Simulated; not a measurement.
# Sm4In2, r2SCAN +U: a self-consistent calculation at fixed positions

Program: an electronic-structure code (development build), plane waves with its own PAW datasets. The cell is strained, with displaced atoms. It was generated, and needn't be a real material.

## Input

Lengths are in Å, energies in eV and positions fractional. Keys for the starting density, mixing and convergence are left out.

```yaml
crystal:
  lattice:
    - [2.679577, 4.647603, -0.001249]
    - [-2.679672, 4.647658, -0.000273]
    - [-0.001218, -0.001096, 6.694799]
  atoms:
    - { symbol: Sm, position: [0.308318, 0.349102, 0.789391], spin: 5.0 }
    - { symbol: Sm, position: [0.652496, 0.680945, 0.272446], spin: 5.0 }
    - { symbol: In, position: [0.357092, 0.344731, 0.215883] }
    - { symbol: In, position: [0.650523, 0.684184, 0.755769] }
    - { symbol: Sm, position: [0.03521, 0.005117, 0.998729], spin: 5.0 }
    - { symbol: Sm, position: [0.986323, 0.990547, 0.467912], spin: 5.0 }
kpoints:
  mp_grid: { grid: [4, 4, 3], shift: [0.5, 0.5, 0.5] }
magnetization:
  spin_polarized: true
scf:
  occupations: { method: cold, width: 0.0135 }
hamiltonian:
  pseudopotentials: { kind: paw }
  xc: r2scan
  hubbard:
    projectors: all-electron-ortho-atomic
    sites: [{ species: Sm, l: f, u_eff: 5.02 }]
basis:
  ecutwfc: 500
```

## Result

- Free energy: -44255.7496 eV per cell, -7375.9583 eV per atom (its zero depends on the PAW datasets)
- Energy extrapolated to zero smearing: -44255.7496 eV per cell
- Valence electrons: 90
- k-points at the start of the run: 24
- Spin: collinear
- Total spin moment of the cell: about 25.8 μB

Electrons near each atom are the smooth valence density's integral over a sphere (radii in Å: Sm 1.40, In 1.40). The spheres may overlap, only waves up to 11 Å⁻¹ are summed, and the values aren't ionic charges. The spin moments are the program's own, from other spheres that don't overlap.

| Atom | Electrons | Spin moment, μB |
|---|---|---|
| Sm 1 | 13.98 | 5.92 |
| Sm 2 | 13.97 | 5.94 |
| In 3 | 11.71 | 0.06 |
| In 4 | 11.63 | 0.04 |
| Sm 5 | 13.95 | 6.02 |
| Sm 6 | 13.91 | 6.04 |

Long-wave Fourier components of the smooth valence density, as its integral over the cell times exp(-iG·r), in electrons:

| h k l | d, Å | Re | Im |
|---|---|---|---|
| 0 0 1 | 6.695 | 4.63 | -2.68 |
| 1 1 0 | 4.648 | 2.65 | -0.71 |
| 0 1 0 | 4.643 | 2.09 | 2.39 |
| 1 0 0 | 4.643 | 0.10 | -2.70 |
| 1 1 -1 | 3.818 | -0.37 | 5.30 |
| 1 1 1 | 3.817 | -2.49 | -3.55 |
| 1 0 -1 | 3.816 | -5.64 | -8.73 |
| 0 1 1 | 3.816 | 0.48 | -8.08 |
| 0 1 -1 | 3.815 | -4.27 | -3.45 |
| 1 0 1 | 3.814 | 2.65 | -7.63 |
| 0 0 2 | 3.347 | -15.2 | 8.30 |
| 1 1 -2 | 2.717 | 26.6 | -0.88 |
| 1 0 -2 | 2.716 | 31.1 | -3.58 |
| 1 1 2 | 2.716 | 29.5 | 0.37 |

This state isn't known to be the ground state. An open f shell has many self-consistent states, and a run often ends in a higher one.
